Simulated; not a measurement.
# HGeSrB, a composed functional: a self-consistent calculation at fixed positions

Program: an electronic-structure code (development build), plane waves with its own PAW datasets. The cell is a known structure type with other elements put in, then strained and with its atoms displaced. It was generated, and needn't be a real material.

## Input

Lengths are in Å, energies in eV and positions fractional. Keys for the starting density, mixing and convergence are left out.

```yaml
crystal:
  lattice:
    - [2.067037, 3.481488, 0.020914]
    - [-1.908964, 3.390225, 0.024387]
    - [-0.004102, 0.030896, 4.667111]
  atoms:
    - { symbol: H, position: [0.6689, 0.680149, 0.890733] }
    - { symbol: Ge, position: [0.355255, 0.32342, 0.439535] }
    - { symbol: Sr, position: [0.008721, 0.00807, 0.026285] }
    - { symbol: B, position: [0.67375, 0.677936, 0.568141] }
kpoints:
  mp_grid: { grid: [5, 5, 4], shift: [0.5, 0.0, 0.5] }
magnetization:
  spin_polarized: false
scf:
  occupations: { method: fermi_dirac, width: 0.0639 }
  lower_state_search: "off"
hamiltonian:
  pseudopotentials: { kind: paw }
  xc: { exchange: { slater: 0.51, pbe: 0.49 }, correlation: pbe }
basis:
  ecutwfc: 420
```

## Result

- Free energy: -7874.5372 eV per cell, -1968.6343 eV per atom (its zero depends on the PAW datasets)
- Energy extrapolated to zero smearing: -7874.5371 eV per cell
- Valence electrons: 28
- k-points at the start of the run: 50
- Spin: not polarised

Electrons near each atom are the smooth valence density's integral over a sphere (radii in Å: H 0.66, Ge 1.40, Sr 1.40, B 1.15). The spheres may overlap, only waves up to 11 Å⁻¹ are summed, and the values aren't ionic charges.

| Atom | Electrons |
|---|---|
| H 1 | 0.66 |
| Ge 2 | 13.00 |
| Sr 3 | 8.14 |
| B 4 | 2.49 |

Long-wave Fourier components of the smooth valence density, as its integral over the cell times exp(-iG·r), in electrons:

| h k l | d, Å | Re | Im |
|---|---|---|---|
| 0 0 1 | 4.667 | -5.39 | -4.10 |
| 1 0 0 | 3.509 | -2.16 | -6.52 |
| 1 1 0 | 3.433 | -0.60 | 6.98 |
| 0 1 0 | 3.372 | -0.38 | -7.48 |
| 1 0 1 | 2.811 | 6.12 | 7.08 |
| 1 0 -1 | 2.798 | 13.3 | 4.99 |
| 1 1 1 | 2.783 | 11.9 | -7.39 |
| 1 1 -1 | 2.748 | 4.29 | -7.98 |
| 0 1 1 | 2.744 | 4.16 | 7.42 |
| 0 1 -1 | 2.722 | 11.8 | 6.36 |
| 0 0 2 | 2.333 | 9.44 | 4.55 |
| 2 1 0 | 2.024 | 10.4 | -2.05 |
| 1 -1 0 | 1.986 | 10.1 | -1.40 |
| 1 0 2 | 1.947 | 2.44 | -7.66 |

This state isn't known to be the ground state.
